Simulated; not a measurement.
# Al8Ce2Fe2, r2SCAN: a self-consistent calculation at fixed positions

Program: an electronic-structure code (development build), plane waves with its own PAW datasets. The cell is a known structure type with other elements put in, then strained and with its atoms displaced. It was generated, and needn't be a real material.

## Input

Lengths are in Å, energies in eV and positions fractional. Keys for the starting density, mixing and convergence are left out.

```yaml
crystal:
  lattice:
    - [4.064537, -0.017698, -0.103184]
    - [2.066142, -7.717672, -0.062074]
    - [0.165463, -0.008783, -6.465793]
  atoms:
    - { symbol: Al, position: [0.311152, 0.372742, 0.951673] }
    - { symbol: Al, position: [0.668864, 0.627259, 0.44731] }
    - { symbol: Al, position: [0.689323, 0.627204, 0.053377] }
    - { symbol: Al, position: [0.314664, 0.37232, 0.560748] }
    - { symbol: Ce, position: [0.111614, 0.760976, 0.745162] }
    - { symbol: Ce, position: [0.89237, 0.229334, 0.243915] }
    - { symbol: Al, position: [0.502882, 0.997867, 0.993381] }
    - { symbol: Al, position: [0.49435, 0.996982, 0.493155] }
    - { symbol: Al, position: [0.940062, 0.109792, 0.74714] }
    - { symbol: Al, position: [0.05989, 0.887648, 0.249774] }
    - { symbol: Fe, position: [0.778242, 0.456581, 0.738345] }
    - { symbol: Fe, position: [0.240241, 0.542462, 0.255029] }
kpoints:
  mp_grid: { grid: [5, 3, 3], shift: [0.5, 0.0, 0.0] }
magnetization:
  spin_polarized: false
scf:
  occupations: { method: fermi_dirac, width: 0.0397 }
  lower_state_search: standard
hamiltonian:
  pseudopotentials: { kind: paw }
  xc: r2scan
basis:
  ecutwfc: 500
```

## Result

- Free energy: -26476.1854 eV per cell, -2206.3488 eV per atom (its zero depends on the PAW datasets)
- Energy extrapolated to zero smearing: -26476.1604 eV per cell
- Valence electrons: 80
- k-points at the start of the run: 23
- Spin: not polarised

Electrons near each atom are the smooth valence density's integral over a sphere (radii in Å: Al 1.40, Ce 1.40, Fe 1.40). The spheres may overlap, only waves up to 11 Å⁻¹ are summed, and the values aren't ionic charges.

| Atom | Electrons |
|---|---|
| Al 1 | 2.41 |
| Al 2 | 2.49 |
| Al 3 | 2.39 |
| Al 4 | 2.46 |
| Ce 5 | 9.49 |
| Ce 6 | 9.49 |
| Al 7 | 2.16 |
| Al 8 | 2.17 |
| Al 9 | 2.21 |
| Al 10 | 2.25 |
| Fe 11 | 16.08 |
| Fe 12 | 16.05 |

Long-wave Fourier components of the smooth valence density, as its integral over the cell times exp(-iG·r), in electrons:

| h k l | d, Å | Re | Im |
|---|---|---|---|
| 0 1 0 | 7.709 | -25.5 | 0.08 |
| 0 0 1 | 6.460 | -1.47 | 0.00 |
| 0 1 1 | 4.957 | -3.71 | -0.89 |
| 0 1 -1 | 4.945 | 6.48 | 0.03 |
| 1 1 0 | 3.935 | 11.5 | -0.14 |
| 1 0 0 | 3.918 | 11.2 | -0.39 |
| 0 2 0 | 3.854 | 12.3 | -0.57 |
| 1 1 1 | 3.438 | 15.8 | -1.18 |
| 1 0 1 | 3.425 | -17.1 | 1.17 |
| 0 2 1 | 3.313 | -15.3 | -0.54 |
| 0 2 -1 | 3.306 | 13.1 | -0.11 |
| 1 1 -1 | 3.288 | -16.4 | 1.88 |
| 1 0 -1 | 3.280 | 17.0 | -1.57 |
| 0 0 2 | 3.230 | -32.0 | -1.73 |

This state isn't known to be the ground state.
